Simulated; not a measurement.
# Ge2Y2Au2, a composed functional: a self-consistent calculation at fixed positions

Program: an electronic-structure code (development build), plane waves with its own PAW datasets. The cell is a known structure type with other elements put in, then strained and with its atoms displaced. It was generated, and needn't be a real material.

## Input

Lengths are in Å, energies in eV and positions fractional. Keys for the starting density, mixing and convergence are left out.

```yaml
crystal:
  lattice:
    - [2.174513, 3.848832, -0.005073]
    - [-2.257025, 3.89647, -0.012474]
    - [0.011771, -0.016113, 6.966563]
  atoms:
    - { symbol: Ge, position: [0.730465, 0.640806, 0.441391] }
    - { symbol: Ge, position: [0.407013, 0.287319, 0.99354] }
    - { symbol: "Y", position: [0.013574, 0.008535, 0.229799] }
    - { symbol: "Y", position: [0.074507, 0.971448, 0.744403] }
    - { symbol: Au, position: [0.701638, 0.674632, 0.072892] }
    - { symbol: Au, position: [0.371759, 0.292717, 0.571062] }
kpoints:
  mp_grid: { grid: [5, 5, 3], shift: [0.0, 0.5, 0.0] }
magnetization:
  spin_polarized: false
scf:
  occupations: { method: gaussian, width: 0.0193 }
  lower_state_search: "off"
hamiltonian:
  pseudopotentials: { kind: paw }
  xc: { exchange: rpw86, correlation: pbe }
basis:
  ecutwfc: 420
```

## Result

- Free energy: -42888.0843 eV per cell, -7148.0140 eV per atom (its zero depends on the PAW datasets)
- Energy extrapolated to zero smearing: -42888.0843 eV per cell
- Valence electrons: 88
- k-points at the start of the run: 38
- Spin: not polarised

Electrons near each atom are the smooth valence density's integral over a sphere (radii in Å: Ge 1.40, Y 1.40, Au 1.40). The spheres may overlap, only waves up to 11 Å⁻¹ are summed, and the values aren't ionic charges.

| Atom | Electrons |
|---|---|
| Ge 1 | 13.14 |
| Ge 2 | 13.18 |
| Y 3 | 9.11 |
| Y 4 | 8.99 |
| Au 5 | 18.17 |
| Au 6 | 18.04 |

Long-wave Fourier components of the smooth valence density, as the integral over the cell of the density times exp(-iG·r), in electrons:

| h k l | d, Å | Re | Im |
|---|---|---|---|
| 0 0 1 | 6.966 | 1.57 | -4.23 |
| 0 1 0 | 3.882 | -6.28 | -2.44 |
| 1 1 0 | 3.872 | -15.4 | 1.76 |
| 1 0 0 | 3.811 | -11.7 | 4.49 |
| 0 0 2 | 3.483 | 22.4 | -14.8 |
| 0 1 -1 | 3.398 | -10.3 | 0.58 |
| 1 1 -1 | 3.391 | 12.4 | -4.87 |
| 0 1 1 | 3.384 | 14.5 | 7.18 |
| 1 1 1 | 3.378 | -9.63 | 2.03 |
| 1 0 1 | 3.344 | 13.2 | 1.43 |
| 1 0 -1 | 3.342 | -17.8 | 6.74 |
| 0 1 -2 | 2.599 | -14.8 | -5.02 |
| 1 1 -2 | 2.595 | -28.0 | 2.51 |
| 0 1 2 | 2.586 | -23.4 | -4.34 |

This state isn't known to be the ground state.
